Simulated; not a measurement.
# ZrSe4Ag2Rb2, a composed functional: a self-consistent calculation at fixed positions

Program: an electronic-structure code (development build), plane waves with its own PAW datasets. The cell is a known structure type with other elements put in, then strained and with its atoms displaced. It was generated, and needn't be a real material.

## Input

Lengths are in Å, energies in eV and positions fractional. Keys for the starting density, mixing and convergence are left out.

```yaml
crystal:
  lattice:
    - [6.227559, -0.066738, -0.012889]
    - [3.191531, -7.287944, -0.061117]
    - [0.012909, -0.047, -6.270494]
  atoms:
    - { symbol: Zr, position: [0.959584, 0.001635, 0.9939] }
    - { symbol: Se, position: [0.153693, 0.195906, 0.255286] }
    - { symbol: Se, position: [0.854448, 0.758528, 0.259971] }
    - { symbol: Se, position: [0.380786, 0.815118, 0.699424] }
    - { symbol: Se, position: [0.671795, 0.207019, 0.775659] }
    - { symbol: Ag, position: [0.003135, 0.990072, 0.517617] }
    - { symbol: Ag, position: [0.534031, 0.957794, 0.024487] }
    - { symbol: Rb, position: [0.509083, 0.53545, 0.21564] }
    - { symbol: Rb, position: [0.017795, 0.486015, 0.725991] }
kpoints:
  mp_grid: { grid: [3, 3, 3], shift: [0.0, 0.5, 0.0] }
magnetization:
  spin_polarized: false
scf:
  occupations: { method: methfessel_paxton, width: 0.0489 }
  lower_state_search: "off"
hamiltonian:
  pseudopotentials: { kind: paw }
  xc:
    exchange: { pbe: { weight: 1.0, kappa: 0.601, mu: 0.1356 } }
    correlation: pbesol
basis:
  ecutwfc: 420
```

## Result

- Free energy: -47364.6437 eV per cell, -5262.7382 eV per atom (its zero depends on the PAW datasets)
- Energy extrapolated to zero smearing: -47364.6437 eV per cell
- Valence electrons: 132
- k-points at the start of the run: 14
- Spin: not polarised

Electrons near each atom are the smooth valence density's integral over a sphere (radii in Å: Zr 1.40, Se 1.40, Ag 1.40, Rb 1.40). The spheres may overlap, only waves up to 11 Å⁻¹ are summed, and the values aren't ionic charges.

| Atom | Electrons |
|---|---|
| Zr 1 | 10.04 |
| Se 2 | 14.91 |
| Se 3 | 15.01 |
| Se 4 | 14.96 |
| Se 5 | 15.20 |
| Ag 6 | 18.10 |
| Ag 7 | 18.10 |
| Rb 8 | 7.45 |
| Rb 9 | 7.44 |

Long-wave Fourier components of the smooth valence density, as its integral over the cell times exp(-iG·r), in electrons:

| h k l | d, Å | Re | Im |
|---|---|---|---|
| 0 1 0 | 7.253 | 45.6 | 6.78 |
| 0 0 1 | 6.270 | 6.57 | -1.18 |
| 1 1 0 | 5.766 | 4.80 | -5.57 |
| 1 0 0 | 5.678 | 9.11 | 7.63 |
| 0 1 1 | 4.779 | 10.5 | -0.01 |
| 0 1 -1 | 4.708 | 1.98 | -6.02 |
| 1 1 1 | 4.265 | -20.6 | 29.5 |
| 1 1 -1 | 4.224 | -18.0 | -18.9 |
| 1 0 -1 | 4.213 | -21.0 | 24.9 |
| 1 0 1 | 4.204 | -24.8 | -4.87 |
| 1 2 0 | 3.859 | 11.0 | -11.1 |
| 1 -1 0 | 3.780 | 7.30 | 7.96 |
| 0 2 0 | 3.626 | 2.75 | 3.68 |
| 1 2 1 | 3.308 | -19.7 | 48.2 |

This state isn't known to be the ground state.
